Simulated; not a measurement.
# B4Ir6Er2, PBE: a self-consistent calculation at fixed positions

Program: an electronic-structure code (development build), plane waves with its own PAW datasets. The cell is a slab in vacuum. It was generated, and needn't be a real material.

## Input

Lengths are in Å, energies in eV and positions fractional. Keys for the starting density, mixing and convergence are left out.

```yaml
crystal:
  lattice:
    - [8.357487, 0.0, 0.0]
    - [-1.739823, 5.186656, 0.0]
    - [0.0, 0.0, 11.460619]
  atoms:
    - { symbol: B, position: [0.487214, 0.745249, 0.077792] }
    - { symbol: B, position: [0.803172, 0.905064, 0.241472] }
    - { symbol: B, position: [0.92731, 0.488147, 0.124706] }
    - { symbol: B, position: [0.241461, 0.624929, 0.304992] }
    - { symbol: Ir, position: [0.702318, 0.092366, 0.109803] }
    - { symbol: Ir, position: [0.036707, 0.247647, 0.276129] }
    - { symbol: Ir, position: [0.207121, 0.610257, 0.100354] }
    - { symbol: Ir, position: [0.523707, 0.783857, 0.271875] }
    - { symbol: Ir, position: [0.721398, 0.63132, 0.112382] }
    - { symbol: Ir, position: [0.040325, 0.798414, 0.273906] }
    - { symbol: Er, position: [0.05634, 0.032362, 0.032426] }
    - { symbol: Er, position: [0.367483, 0.191483, 0.190733] }
kpoints:
  mp_grid: { grid: [3, 4, 1], shift: [0.0, 0.5, 0.0] }
magnetization:
  spin_polarized: false
scf:
  occupations: { method: fermi_dirac }
  lower_state_search: "off"
hamiltonian:
  pseudopotentials: { kind: paw }
  xc: pbe
basis:
  ecutwfc: 420
```

## Result

- Free energy: -96402.4233 eV per cell, -8033.5353 eV per atom (its zero depends on the PAW datasets)
- Energy extrapolated to zero smearing: -96401.7265 eV per cell
- Valence electrons: 158
- k-points at the start of the run: 6
- Spin: not polarised

Electrons near each atom are the smooth valence density's integral over a sphere (radii in Å: B 1.15, Ir 1.40, Er 1.40). The spheres may overlap, only waves up to 11 Å⁻¹ are summed, and the values aren't ionic charges.

| Atom | Electrons |
|---|---|
| B 1 | 2.71 |
| B 2 | 3.04 |
| B 3 | 2.75 |
| B 4 | 2.65 |
| Ir 5 | 16.06 |
| Ir 6 | 15.95 |
| Ir 7 | 15.95 |
| Ir 8 | 15.94 |
| Ir 9 | 16.16 |
| Ir 10 | 16.01 |
| Er 11 | 19.98 |
| Er 12 | 19.94 |

Long-wave Fourier components of the smooth valence density, as its integral over the cell times exp(-iG·r), in electrons:

| h k l | d, Å | Re | Im |
|---|---|---|---|
| 0 0 1 | 11.461 | 62.9 | -112 |
| 1 0 0 | 7.924 | 17.7 | -11.2 |
| 1 0 1 | 6.518 | -1.29 | -3.75 |
| 1 0 -1 | 6.518 | 16.7 | 5.95 |
| 0 0 2 | 5.730 | -31.4 | -53.4 |
| 0 1 0 | 5.187 | 21.4 | 8.70 |
| 1 -1 0 | 5.155 | 17.2 | 8.00 |
| 0 1 1 | 4.725 | 17.3 | -11.6 |
| 0 1 -1 | 4.725 | 4.52 | 9.78 |
| 1 -1 1 | 4.702 | 16.3 | -9.44 |
| 1 -1 -1 | 4.702 | 4.86 | 5.23 |
| 1 0 2 | 4.643 | 15.9 | 16.8 |
| 1 0 -2 | 4.643 | 4.93 | -0.07 |
| 2 0 0 | 3.962 | 11.9 | -24.1 |

This state isn't known to be the ground state.
